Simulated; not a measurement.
# Na5SFeO2, LDA: a self-consistent calculation at fixed positions

Program: an electronic-structure code (development build), plane waves with its own PAW datasets. The cell is a known structure type with other elements put in, at an estimated volume. It was generated, and needn't be a real material.

## Input

Lengths are in Å, energies in eV and positions fractional. Keys for the starting density, mixing and convergence are left out.

```yaml
crystal:
  lattice:
    - [4.62502471, 0.0, 0.0]
    - [0.0, 4.62502471, 0.0]
    - [0.0, 0.0, 8.10337513]
  atoms:
    - { symbol: Na, position: [0.0, 0.0, 0.5] }
    - { symbol: S, position: [0.5, 0.5, 0.5] }
    - { symbol: Na, position: [0.0, 0.5, 0.2558] }
    - { symbol: Na, position: [0.5, 0.0, 0.2558] }
    - { symbol: Na, position: [0.0, 0.5, 0.7442] }
    - { symbol: Na, position: [0.5, 0.0, 0.7442] }
    - { symbol: Fe, position: [0.0, 0.0, 0.0] }
    - { symbol: O, position: [0.0, 0.0, 0.2187] }
    - { symbol: O, position: [0.0, 0.0, 0.7813] }
kpoints:
  mp_grid: { grid: [4, 4, 3], shift: [0.5, 0.5, 0.0] }
magnetization:
  spin_polarized: false
scf:
  occupations: { method: cold, width: 0.1086 }
  lower_state_search: "off"
hamiltonian:
  pseudopotentials: { kind: paw }
  xc: lda
basis:
  ecutwfc: 420
```

## Result

- Free energy: -13736.2575 eV per cell, -1526.2508 eV per atom (its zero depends on the PAW datasets)
- Energy extrapolated to zero smearing: -13736.2415 eV per cell
- Valence electrons: 79
- k-points at the start of the run: 6
- Spin: not polarised

Electrons near each atom are the smooth valence density's integral over a sphere (radii in Å: Na 1.40, S 1.32, Fe 1.40, O 0.95). The spheres may overlap, only waves up to 11 Å⁻¹ are summed, and the values aren't ionic charges.

| Atom | Electrons |
|---|---|
| Na 1 | 8.38 |
| S 2 | 5.20 |
| Na 3 | 8.36 |
| Na 4 | 8.36 |
| Na 5 | 8.36 |
| Na 6 | 8.36 |
| Fe 7 | 16.37 |
| O 8 | 5.64 |
| O 9 | 5.64 |

Long-wave Fourier components of the smooth valence density, as its integral over the cell times exp(-iG·r), in electrons:

| h k l | d, Å | Re | Im |
|---|---|---|---|
| 0 0 1 | 8.103 | 2.34 | 0.00 |
| 0 1 0 | 4.625 | 27.8 | 0.00 |
| 1 0 0 | 4.625 | 27.8 | 0.00 |
| 0 0 2 | 4.052 | -14.5 | 0.00 |
| 0 1 1 | 4.017 | 11.7 | 0.00 |
| 0 1 -1 | 4.017 | 11.7 | 0.00 |
| 1 0 1 | 4.017 | 11.7 | 0.00 |
| 1 0 -1 | 4.017 | 11.7 | 0.00 |
| 1 1 0 | 3.270 | 3.76 | 0.00 |
| 1 -1 0 | 3.270 | 3.76 | 0.00 |
| 0 1 2 | 3.048 | 6.99 | 0.00 |
| 0 1 -2 | 3.048 | 6.99 | 0.00 |
| 1 0 2 | 3.048 | 6.99 | 0.00 |
| 1 0 -2 | 3.048 | 6.99 | 0.00 |

This state isn't known to be the ground state.
